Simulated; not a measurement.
# Bi2O2I2, PBE: a self-consistent calculation at fixed positions

Program: an electronic-structure code (development build), plane waves with its own PAW datasets. The cell is strained, with displaced atoms. It was generated, and needn't be a real material.

## Input

Lengths are in Å, energies in eV and positions fractional. Keys for the starting density, mixing and convergence are left out.

```yaml
crystal:
  lattice:
    - [3.821061, 0.051546, -0.045344]
    - [0.051546, 3.892845, 0.03615]
    - [-0.103876, 0.082813, 8.764059]
  atoms:
    - { symbol: Bi, position: [0.013871, 0.504646, 0.134725] }
    - { symbol: Bi, position: [0.548414, 0.994981, 0.883623] }
    - { symbol: O, position: [0.985104, 0.032609, 0.989373] }
    - { symbol: O, position: [0.499335, 0.488004, 0.991317] }
    - { symbol: I, position: [0.008446, 0.516488, 0.6722] }
    - { symbol: I, position: [0.50139, 0.020849, 0.33575] }
kpoints:
  mp_grid: { grid: [5, 5, 2], shift: [0.0, 0.0, 0.5] }
magnetization:
  spin_polarized: false
scf:
  occupations: { method: cold, width: 0.1926 }
  lower_state_search: "off"
hamiltonian:
  pseudopotentials: { kind: paw }
  xc: pbe
basis:
  ecutwfc: 420
```

## Result

- Free energy: -40952.3393 eV per cell, -6825.3899 eV per atom (its zero depends on the PAW datasets)
- Energy extrapolated to zero smearing: -40952.3393 eV per cell
- Valence electrons: 76
- k-points at the start of the run: 25
- Spin: not polarised

Electrons near each atom are the smooth valence density's integral over a sphere (radii in Å: Bi 1.40, O 0.95, I 1.40). The spheres may overlap, only waves up to 11 Å⁻¹ are summed, and the values aren't ionic charges.

| Atom | Electrons |
|---|---|
| Bi 1 | 12.73 |
| Bi 2 | 13.15 |
| O 3 | 5.84 |
| O 4 | 5.76 |
| I 5 | 15.17 |
| I 6 | 15.13 |

Long-wave Fourier components of the smooth valence density, as its integral over the cell times exp(-iG·r), in electrons:

| h k l | d, Å | Re | Im |
|---|---|---|---|
| 0 0 1 | 8.761 | 15.1 | 0.09 |
| 0 0 2 | 4.380 | -3.32 | 1.92 |
| 0 1 0 | 3.891 | -0.14 | -1.14 |
| 1 0 0 | 3.819 | 0.37 | 1.93 |
| 0 1 1 | 3.582 | -2.05 | -7.73 |
| 1 0 -1 | 3.532 | 1.76 | -5.31 |
| 0 1 -1 | 3.531 | 2.48 | 6.16 |
| 1 0 1 | 3.470 | -1.78 | 9.50 |
| 0 1 2 | 2.937 | 4.64 | 31.0 |
| 0 0 3 | 2.920 | 17.5 | 2.04 |
| 1 0 -2 | 2.914 | 0.87 | 32.5 |
| 0 1 -2 | 2.882 | 0.35 | -32.8 |
| 1 0 2 | 2.845 | -5.78 | -29.8 |
| 1 1 0 | 2.763 | -24.1 | 5.35 |

This state isn't known to be the ground state.
